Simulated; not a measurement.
# Ni2Er2, PBE: a self-consistent calculation at fixed positions

Program: an electronic-structure code (development build), plane waves with its own PAW datasets. The cell is a known structure type with other elements put in, at an estimated volume. It was generated, and needn't be a real material.

## Input

Lengths are in Å, energies in eV and positions fractional. Keys for the starting density, mixing and convergence are left out.

```yaml
crystal:
  lattice:
    - [3.647729, 0.0, 0.0]
    - [1.823864, -5.004967, 0.0]
    - [0.0, 0.0, -4.110963]
  atoms:
    - { symbol: Ni, position: [0.4295, 0.141, 0.75] }
    - { symbol: Ni, position: [0.5705, 0.859, 0.25] }
    - { symbol: Er, position: [0.1402, 0.7196, 0.75] }
    - { symbol: Er, position: [0.8598, 0.2804, 0.25] }
kpoints:
  mp_grid: { grid: [5, 4, 5], shift: [0.5, 0.0, 0.0] }
magnetization:
  spin_polarized: false
scf:
  occupations: { method: fermi_dirac }
  lower_state_search: "off"
hamiltonian:
  pseudopotentials: { kind: paw }
  xc: pbe
basis:
  ecutwfc: 420
```

## Result

- Free energy: -35852.8308 eV per cell, -8963.2077 eV per atom (its zero depends on the PAW datasets)
- Energy extrapolated to zero smearing: -35852.2613 eV per cell
- Valence electrons: 80
- k-points at the start of the run: 33
- Spin: not polarised

Electrons near each atom are the smooth valence density's integral over a sphere (radii in Å: Ni 1.38, Er 1.40). The spheres may overlap, only waves up to 11 Å⁻¹ are summed, and the values aren't ionic charges.

| Atom | Electrons |
|---|---|
| Ni 1 | 17.72 |
| Ni 2 | 17.72 |
| Er 3 | 20.11 |
| Er 4 | 20.11 |

Long-wave Fourier components of the smooth valence density, as the integral over the cell of the density times exp(-iG·r), in electrons:

| h k l | d, Å | Re | Im |
|---|---|---|---|
| 0 1 0 | 5.005 | 13.5 | 0.00 |
| 1 0 0 | 3.427 | -6.10 | 0.00 |
| 1 1 0 | 3.427 | -6.11 | 0.00 |
| 0 1 1 | 3.177 | -7.89 | 0.00 |
| 0 1 -1 | 3.177 | 7.89 | 0.00 |
| 1 0 1 | 2.632 | 31.4 | 0.00 |
| 1 0 -1 | 2.632 | -31.4 | 0.00 |
| 1 1 1 | 2.632 | -31.4 | 0.00 |
| 1 1 -1 | 2.632 | 31.4 | 0.00 |
| 0 2 0 | 2.502 | -28.7 | 0.00 |
| 1 2 0 | 2.462 | -27.9 | 0.00 |
| 1 -1 0 | 2.462 | -27.9 | 0.00 |
| 0 2 1 | 2.138 | 29.8 | 0.00 |
| 0 2 -1 | 2.138 | -29.8 | 0.00 |

This state isn't known to be the ground state. Spin polarisation was switched off, and a magnetic state may lie much lower.
